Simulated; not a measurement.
# Ce3Cu6Si6, PBE: a self-consistent calculation at fixed positions

Program: an electronic-structure code (development build), plane waves with its own PAW datasets. The cell is a slab in vacuum. It was generated, and needn't be a real material.

## Input

Lengths are in Å, energies in eV and positions fractional. Keys for the starting density, mixing and convergence are left out.

```yaml
crystal:
  lattice:
    - [4.101263, 0.0, 0.0]
    - [2.074251, -5.438525, 0.0]
    - [0.0, 0.0, 21.142227]
  atoms:
    - { symbol: Ce, position: [0.896992, 0.232389, 0.157053] }
    - { symbol: Ce, position: [0.757939, 0.55012, 0.333873] }
    - { symbol: Ce, position: [0.612528, 0.863918, 0.515511] }
    - { symbol: Cu, position: [0.758017, 0.543317, 0.026939] }
    - { symbol: Cu, position: [0.618383, 0.821258, 0.196206] }
    - { symbol: Cu, position: [0.473466, 0.128448, 0.378733] }
    - { symbol: Cu, position: [0.209668, 0.663557, 0.114664] }
    - { symbol: Cu, position: [0.090767, 0.954924, 0.294337] }
    - { symbol: Cu, position: [0.970668, 0.257864, 0.481248] }
    - { symbol: Si, position: [0.397899, 0.28738, 0.050416] }
    - { symbol: Si, position: [0.223288, 0.591633, 0.218768] }
    - { symbol: Si, position: [0.115694, 0.900938, 0.392751] }
    - { symbol: Si, position: [0.57434, 0.885079, 0.078932] }
    - { symbol: Si, position: [0.433328, 0.218698, 0.266507] }
    - { symbol: Si, position: [0.303182, 0.501127, 0.44111] }
kpoints:
  mp_grid: { grid: [5, 4, 1], shift: [0.0, 0.0, 0.0] }
magnetization:
  spin_polarized: false
scf:
  occupations: { method: fermi_dirac }
  lower_state_search: "off"
hamiltonian:
  pseudopotentials: { kind: paw }
  xc: pbe
basis:
  ecutwfc: 420
```

## Result

- Free energy: -63295.2988 eV per cell, -4219.6866 eV per atom (its zero depends on the PAW datasets)
- Energy extrapolated to zero smearing: -63294.9414 eV per cell
- Valence electrons: 174
- k-points at the start of the run: 11
- Spin: not polarised

Electrons near each atom are the smooth valence density's integral over a sphere (radii in Å: Ce 1.40, Cu 1.40, Si 1.40). The spheres may overlap, only waves up to 11 Å⁻¹ are summed, and the values aren't ionic charges.

| Atom | Electrons |
|---|---|
| Ce 1 | 9.37 |
| Ce 2 | 9.37 |
| Ce 3 | 9.27 |
| Cu 4 | 18.51 |
| Cu 5 | 18.65 |
| Cu 6 | 18.77 |
| Cu 7 | 18.76 |
| Cu 8 | 18.84 |
| Cu 9 | 18.42 |
| Si 10 | 3.35 |
| Si 11 | 3.70 |
| Si 12 | 3.74 |
| Si 13 | 3.63 |
| Si 14 | 3.56 |
| Si 15 | 3.37 |

Long-wave Fourier components of the smooth valence density, as its integral over the cell times exp(-iG·r), in electrons:

| h k l | d, Å | Re | Im |
|---|---|---|---|
| 0 0 1 | 21.142 | -8.80 | -100 |
| 0 0 2 | 10.571 | 11.2 | -5.83 |
| 0 0 3 | 7.047 | -9.41 | -26.9 |
| 0 1 0 | 5.439 | 7.08 | 10.0 |
| 0 0 4 | 5.286 | 6.07 | -9.10 |
| 0 1 1 | 5.267 | -18.5 | 16.7 |
| 0 1 -1 | 5.267 | -46.0 | 47.0 |
| 0 1 2 | 4.836 | 3.05 | 2.61 |
| 0 1 -2 | 4.836 | -57.3 | -40.0 |
| 0 1 3 | 4.306 | -17.0 | 16.8 |
| 0 1 -3 | 4.306 | 7.74 | -23.4 |
| 0 0 5 | 4.228 | -11.2 | 3.54 |
| 1 1 0 | 3.843 | -8.47 | -26.1 |
| 1 0 0 | 3.832 | 3.44 | 11.4 |

This state isn't known to be the ground state.
